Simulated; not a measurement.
# F9Li2Na2Ca3, r2SCAN: a self-consistent calculation at fixed positions

Program: an electronic-structure code (development build), plane waves with its own PAW datasets. The cell is a known structure type with other elements put in, at an estimated volume. It was generated, and needn't be a real material.

## Input

Lengths are in Å, energies in eV and positions fractional. Keys for the starting density, mixing and convergence are left out.

```yaml
crystal:
  lattice:
    - [2.928491, 5.072295, 0.0]
    - [-2.928491, 5.072295, 0.0]
    - [-2.928491, 1.690762, 8.061331]
  atoms:
    - { symbol: F, position: [0.1574, 0.0548, 0.312] }
    - { symbol: F, position: [0.7878, 0.8454, 0.312] }
    - { symbol: F, position: [0.3668, 0.4758, 0.312] }
    - { symbol: F, position: [0.2122, 0.9452, 0.688] }
    - { symbol: F, position: [0.6332, 0.1546, 0.688] }
    - { symbol: F, position: [0.8426, 0.5242, 0.688] }
    - { symbol: F, position: [0.2617, 0.7383, 0.0] }
    - { symbol: F, position: [0.0, 0.2617, 0.0] }
    - { symbol: F, position: [0.7383, 0.0, 0.0] }
    - { symbol: Li, position: [0.06481, 0.87038, 0.19443] }
    - { symbol: Li, position: [0.93519, 0.12962, 0.80557] }
    - { symbol: Na, position: [0.202, 0.596, 0.606] }
    - { symbol: Na, position: [0.798, 0.404, 0.394] }
    - { symbol: Ca, position: [0.36845, 0.2631, 0.10535] }
    - { symbol: Ca, position: [0.63155, 0.7369, 0.89465] }
    - { symbol: Ca, position: [0.5, 0.0, 0.5] }
kpoints:
  mp_grid: { grid: [4, 4, 3], shift: [0.0, 0.5, 0.0] }
magnetization:
  spin_polarized: false
scf:
  occupations: { method: fermi_dirac }
  lower_state_search: "off"
hamiltonian:
  pseudopotentials: { kind: paw }
  xc: r2scan
basis:
  ecutwfc: 500
```

## Result

- Free energy: -16165.3397 eV per cell, -1010.3337 eV per atom (its zero depends on the PAW datasets)
- Energy extrapolated to zero smearing: -16165.3106 eV per cell
- Valence electrons: 117
- k-points at the start of the run: 16
- Spin: not polarised

Electrons near each atom are the smooth valence density's integral over a sphere (radii in Å: F 0.96, Li 1.40, Na 1.40, Ca 1.40). The spheres may overlap, only waves up to 11 Å⁻¹ are summed, and the values aren't ionic charges.

| Atom | Electrons |
|---|---|
| F 1 | 6.72 |
| F 2 | 6.72 |
| F 3 | 6.72 |
| F 4 | 6.72 |
| F 5 | 6.72 |
| F 6 | 6.72 |
| F 7 | 6.73 |
| F 8 | 6.73 |
| F 9 | 6.73 |
| Li 10 | 3.33 |
| Li 11 | 3.33 |
| Na 12 | 8.23 |
| Na 13 | 8.23 |
| Ca 14 | 8.38 |
| Ca 15 | 8.38 |
| Ca 16 | 8.41 |

Long-wave Fourier components of the smooth valence density, as its integral over the cell times exp(-iG·r), in electrons:

| h k l | d, Å | Re | Im |
|---|---|---|---|
| 0 0 1 | 8.061 | -1.32 | 0.00 |
| 0 1 1 | 4.964 | -1.81 | 0.00 |
| 1 0 0 | 4.964 | -1.81 | 0.00 |
| 1 1 0 | 4.964 | -1.81 | 0.00 |
| 1 0 -1 | 4.677 | 8.94 | 0.00 |
| 1 1 1 | 4.677 | 8.94 | 0.00 |
| 0 1 0 | 4.677 | 8.94 | 0.00 |
| 0 0 2 | 4.031 | 2.38 | 0.00 |
| 0 1 2 | 3.886 | -3.76 | 0.00 |
| 1 0 1 | 3.886 | -3.76 | 0.00 |
| 1 1 -1 | 3.886 | -3.76 | 0.00 |
| 1 1 2 | 3.500 | 11.9 | 0.00 |
| 1 0 -2 | 3.500 | 11.9 | 0.00 |
| 0 1 -1 | 3.500 | 11.9 | 0.00 |

This state isn't known to be the ground state.
